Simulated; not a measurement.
# PbCs2Cl6, a composed functional: a self-consistent calculation at fixed positions

Program: an electronic-structure code (development build), plane waves with its own PAW datasets. The cell is disordered. It was generated, and needn't be a real material.

## Input

Lengths are in Å, energies in eV and positions fractional. Keys for the starting density, mixing and convergence are left out.

```yaml
crystal:
  lattice:
    - [6.36267, 0.77853, 1.250245]
    - [1.109984, 6.316045, 0.317312]
    - [-0.408254, -0.108763, 7.146323]
  atoms:
    - { symbol: Pb, position: [0.088712, 0.485674, 0.396518] }
    - { symbol: Cs, position: [0.770465, 0.509657, 0.96856] }
    - { symbol: Cs, position: [0.415931, 0.122165, 0.733486] }
    - { symbol: Cl, position: [0.837723, 0.198862, 0.370378] }
    - { symbol: Cl, position: [0.971668, 0.942939, 0.058754] }
    - { symbol: Cl, position: [0.736267, 0.849875, 0.341966] }
    - { symbol: Cl, position: [0.338609, 0.876599, 0.330854] }
    - { symbol: Cl, position: [0.110493, 0.771392, 0.683542] }
    - { symbol: Cl, position: [0.485905, 0.200037, 0.229756] }
kpoints:
  mp_grid: { grid: [3, 3, 3], shift: [0.0, 0.0, 0.0] }
magnetization:
  spin_polarized: false
scf:
  occupations: { method: fermi_dirac, width: 0.0667 }
  lower_state_search: "off"
hamiltonian:
  pseudopotentials: { kind: paw }
  xc: { exchange: { rpbe: 0.61, slater: 0.39 }, correlation: lyp }
basis:
  ecutwfc: 420
```

## Result

- Free energy: -29287.1770 eV per cell, -3254.1308 eV per atom (its zero depends on the PAW datasets)
- Energy extrapolated to zero smearing: -29287.1323 eV per cell
- Valence electrons: 74
- k-points at the start of the run: 14
- Spin: not polarised

Electrons near each atom are the smooth valence density's integral over a sphere (radii in Å: Pb 1.40, Cs 1.40, Cl 1.28). The spheres may overlap, only waves up to 11 Å⁻¹ are summed, and the values aren't ionic charges.

| Atom | Electrons |
|---|---|
| Pb 1 | 11.83 |
| Cs 2 | 6.67 |
| Cs 3 | 6.66 |
| Cl 4 | 6.19 |
| Cl 5 | 6.12 |
| Cl 6 | 6.19 |
| Cl 7 | 6.10 |
| Cl 8 | 6.12 |
| Cl 9 | 6.21 |

Long-wave Fourier components of the smooth valence density, as the integral over the cell of the density times exp(-iG·r), in electrons:

| h k l | d, Å | Re | Im |
|---|---|---|---|
| 0 0 1 | 7.094 | -10.1 | -16.9 |
| 1 0 0 | 6.185 | 9.06 | -0.31 |
| 0 1 0 | 6.134 | 4.60 | 0.55 |
| 1 1 0 | 5.186 | -7.65 | 8.40 |
| 1 0 1 | 5.001 | 1.69 | 6.76 |
| 0 1 -1 | 4.676 | 5.40 | 0.45 |
| 0 1 1 | 4.604 | -0.53 | -0.99 |
| 1 1 1 | 4.396 | 9.09 | -1.97 |
| 1 0 -1 | 4.383 | -8.27 | 9.55 |
| 1 1 -1 | 4.004 | 5.37 | -7.80 |
| 1 -1 0 | 3.828 | -11.6 | -7.13 |
| 0 0 2 | 3.547 | -5.71 | 13.6 |
| 1 -1 1 | 3.506 | 22.4 | -7.49 |
| 1 0 2 | 3.269 | 7.78 | 10.1 |

This state isn't known to be the ground state.
